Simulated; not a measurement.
# BaSc4Ti3, r2SCAN with spin-orbit coupling: a self-consistent calculation at fixed positions

Program: an electronic-structure code (development build), plane waves with its own PAW datasets. The cell is a known structure type with other elements put in, at an estimated volume. It was generated, and needn't be a real material.

## Input

Lengths are in Å, energies in eV and positions fractional. Keys for the starting density, mixing and convergence are left out.

```yaml
crystal:
  lattice:
    - [4.677143, 0.0, 0.0]
    - [0.0, 4.677143, 0.0]
    - [0.0, 0.0, 8.828379]
  atoms:
    - { symbol: Ba, position: [0.0, 0.0, 0.0] }
    - { symbol: Sc, position: [0.0, 0.5, 0.31879] }
    - { symbol: Sc, position: [0.5, 0.0, 0.31879] }
    - { symbol: Sc, position: [0.0, 0.5, 0.68121] }
    - { symbol: Sc, position: [0.5, 0.0, 0.68121] }
    - { symbol: Ti, position: [0.0, 0.0, 0.5], spin: 1, spin_axis: [0.0, 0.0, 1.0] }
    - { symbol: Ti, position: [0.5, 0.5, 0.14723], spin: -1, spin_axis: [0.0, 0.0, 1.0] }
    - { symbol: Ti, position: [0.5, 0.5, 0.85277], spin: 1, spin_axis: [0.0, 0.0, 1.0] }
kpoints:
  mp_grid: { grid: [4, 4, 2], shift: [0.5, 0.5, 0.5] }
magnetization:
  noncollinear: true
  spin_orbit: true
scf:
  occupations: { method: cold, width: 0.1028 }
hamiltonian:
  pseudopotentials: { kind: paw_fr }
  xc: r2scan
basis:
  ecutwfc: 500
```

## Result

- Free energy: -22014.3178 eV per cell, -2751.7897 eV per atom (its zero depends on the PAW datasets)
- Energy extrapolated to zero smearing: -22014.3188 eV per cell
- Valence electrons: 90
- k-points at the start of the run: 4
- Spin: spinor wavefunctions
- Total spin moment of the cell: about (0.0, 0.0, 1.8) μB

Electrons near each atom are the smooth valence density's integral over a sphere (radii in Å: Ba 1.40, Sc 1.40, Ti 1.40). The spheres may overlap, only waves up to 11 Å⁻¹ are summed, and the values aren't ionic charges. The spin moments are the program's own, under a smooth weight round each atom that overlaps its neighbours', so an atom can show some of a neighbour's spin and they needn't add up to the total.

| Atom | Electrons | Spin moment (x, y, z), μB |
|---|---|---|
| Ba 1 | 7.45 | 0.00, 0.00, -0.02 |
| Sc 2 | 9.62 | 0.00, 0.00, -0.09 |
| Sc 3 | 9.62 | 0.00, 0.00, -0.09 |
| Sc 4 | 9.62 | 0.00, 0.00, 0.21 |
| Sc 5 | 9.62 | 0.00, 0.00, 0.21 |
| Ti 6 | 11.02 | 0.00, 0.00, 1.21 |
| Ti 7 | 10.97 | 0.00, 0.00, -1.59 |
| Ti 8 | 10.96 | 0.00, 0.00, 1.48 |

Long-wave Fourier components of the smooth valence density, as its integral over the cell times exp(-iG·r), in electrons:

| h k l | d, Å | Re | Im |
|---|---|---|---|
| 0 0 1 | 8.828 | -6.13 | 0.01 |
| 0 1 0 | 4.677 | -3.39 | 0.00 |
| 1 0 0 | 4.677 | -3.39 | 0.00 |
| 0 0 2 | 4.414 | -11.3 | 0.05 |
| 0 1 1 | 4.133 | -14.3 | -0.02 |
| 0 1 -1 | 4.133 | -14.3 | 0.02 |
| 1 0 1 | 4.133 | -14.3 | -0.02 |
| 1 0 -1 | 4.133 | -14.3 | 0.02 |
| 1 1 0 | 3.307 | 0.55 | 0.00 |
| 1 -1 0 | 3.307 | 0.55 | 0.00 |
| 0 1 2 | 3.210 | 15.7 | 0.06 |
| 0 1 -2 | 3.210 | 15.7 | -0.06 |
| 1 0 2 | 3.210 | 15.7 | 0.06 |
| 1 0 -2 | 3.210 | 15.7 | -0.06 |

A later search on this cell and these settings reached a lower state, so the state above isn't the ground state.
